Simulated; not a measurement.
# Si2Ni2Er, PBE: a self-consistent calculation at fixed positions

Program: an electronic-structure code (development build), plane waves with its own PAW datasets. The cell is a known structure type with other elements put in, then strained and with its atoms displaced. It was generated, and needn't be a real material.

## Input

Lengths are in Å, energies in eV and positions fractional. Keys for the starting density, mixing and convergence are left out.

```yaml
crystal:
  lattice:
    - [0.049855, 3.91423, -0.046146]
    - [3.837414, 0.049855, -0.021776]
    - [1.970174, 2.038281, -4.80842]
  atoms:
    - { symbol: Si, position: [0.38679, 0.377518, 0.243136] }
    - { symbol: Si, position: [0.621754, 0.626377, 0.755749] }
    - { symbol: Ni, position: [0.756535, 0.244102, 0.5008] }
    - { symbol: Ni, position: [0.244655, 0.74749, 0.498697] }
    - { symbol: Er, position: [7.8e-05, 0.994988, 0.003223] }
kpoints:
  mp_grid: { grid: [5, 5, 4], shift: [0.0, 0.0, 0.5] }
magnetization:
  spin_polarized: false
scf:
  occupations: { method: fermi_dirac }
  lower_state_search: "off"
hamiltonian:
  pseudopotentials: { kind: paw }
  xc: pbe
basis:
  ecutwfc: 420
```

## Result

- Free energy: -25040.9241 eV per cell, -5008.1848 eV per atom (its zero depends on the PAW datasets)
- Energy extrapolated to zero smearing: -25040.6275 eV per cell
- Valence electrons: 66
- k-points at the start of the run: 50
- Spin: not polarised

Electrons near each atom are the smooth valence density's integral over a sphere (radii in Å: Si 1.40, Ni 1.38, Er 1.40). The spheres may overlap, only waves up to 11 Å⁻¹ are summed, and the values aren't ionic charges.

| Atom | Electrons |
|---|---|
| Si 1 | 3.86 |
| Si 2 | 3.87 |
| Ni 3 | 18.10 |
| Ni 4 | 18.10 |
| Er 5 | 20.13 |

Long-wave Fourier components of the smooth valence density, as its integral over the cell times exp(-iG·r), in electrons:

| h k l | d, Å | Re | Im |
|---|---|---|---|
| 0 0 1 | 4.773 | -13.5 | -0.42 |
| 1 0 1 | 3.650 | 12.6 | -0.28 |
| 1 0 0 | 3.591 | 14.8 | 0.06 |
| 0 1 1 | 3.573 | 13.6 | 0.20 |
| 0 1 0 | 3.546 | 14.0 | 0.55 |
| 1 1 1 | 2.775 | -10.7 | -0.56 |
| 1 -1 0 | 2.705 | -10.8 | 0.33 |
| 1 0 2 | 2.497 | 14.7 | -0.54 |
| 0 1 2 | 2.462 | 13.1 | -0.12 |
| 1 0 -1 | 2.441 | 12.3 | 0.23 |
| 0 1 -1 | 2.436 | 12.6 | 0.62 |
| 1 1 2 | 2.425 | 36.5 | 0.51 |
| 0 0 2 | 2.387 | 35.1 | -0.43 |
| 1 1 0 | 2.374 | 35.9 | 0.92 |

This state isn't known to be the ground state.
